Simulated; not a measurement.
# Be2H2Br2, r2SCAN: a self-consistent calculation at fixed positions

Program: an electronic-structure code (development build), plane waves with its own PAW datasets. The cell is a known structure type with other elements put in, at an estimated volume. It was generated, and needn't be a real material.

## Input

Lengths are in Å, energies in eV and positions fractional. Keys for the starting density, mixing and convergence are left out.

```yaml
crystal:
  lattice:
    - [3.489262, 0.0, 0.0]
    - [0.0, 3.489262, 0.0]
    - [0.0, 0.0, 7.154886]
  atoms:
    - { symbol: Be, position: [0.0, 0.5, 0.14] }
    - { symbol: Be, position: [0.5, 0.0, 0.86] }
    - { symbol: H, position: [0.0, 0.0, 0.0] }
    - { symbol: H, position: [0.5, 0.5, 0.0] }
    - { symbol: Br, position: [0.0, 0.5, 0.67] }
    - { symbol: Br, position: [0.5, 0.0, 0.33] }
kpoints:
  mp_grid: { grid: [5, 5, 3], shift: [0.5, 0.5, 0.0] }
magnetization:
  spin_polarized: false
scf:
  occupations: { method: fermi_dirac, width: 0.0207 }
  lower_state_search: "off"
hamiltonian:
  pseudopotentials: { kind: paw }
  xc: r2scan
basis:
  ecutwfc: 500
```

## Result

- Free energy: -5802.4164 eV per cell, -967.0694 eV per atom (its zero depends on the PAW datasets)
- Energy extrapolated to zero smearing: -5802.4160 eV per cell
- Valence electrons: 20
- k-points at the start of the run: 12
- Spin: not polarised

Electrons near each atom are the smooth valence density's integral over a sphere (radii in Å: Be 1.31, H 0.66, Br 1.40). The spheres may overlap, only waves up to 11 Å⁻¹ are summed, and the values aren't ionic charges.

| Atom | Electrons |
|---|---|
| Be 1 | 1.04 |
| Be 2 | 1.04 |
| H 3 | 0.64 |
| H 4 | 0.64 |
| Br 5 | 6.08 |
| Br 6 | 6.08 |

Long-wave Fourier components of the smooth valence density, as its integral over the cell times exp(-iG·r), in electrons:

| h k l | d, Å | Re | Im |
|---|---|---|---|
| 0 0 1 | 7.155 | -2.06 | 0.00 |
| 0 0 2 | 3.577 | -2.56 | 0.00 |
| 0 1 1 | 3.136 | 0.00 | -5.01 |
| 0 1 -1 | 3.136 | 0.00 | 5.01 |
| 1 0 1 | 3.136 | 0.00 | 5.01 |
| 1 0 -1 | 3.136 | 0.00 | -5.01 |
| 0 1 2 | 2.498 | 0.00 | 3.33 |
| 0 1 -2 | 2.498 | 0.00 | -3.33 |
| 1 0 2 | 2.498 | 0.00 | -3.33 |
| 1 0 -2 | 2.498 | 0.00 | 3.33 |
| 1 1 0 | 2.467 | -2.49 | 0.00 |
| 1 -1 0 | 2.467 | -2.49 | 0.00 |
| 0 0 3 | 2.385 | 4.23 | 0.00 |
| 1 1 1 | 2.333 | 2.55 | 0.00 |

This state isn't known to be the ground state.
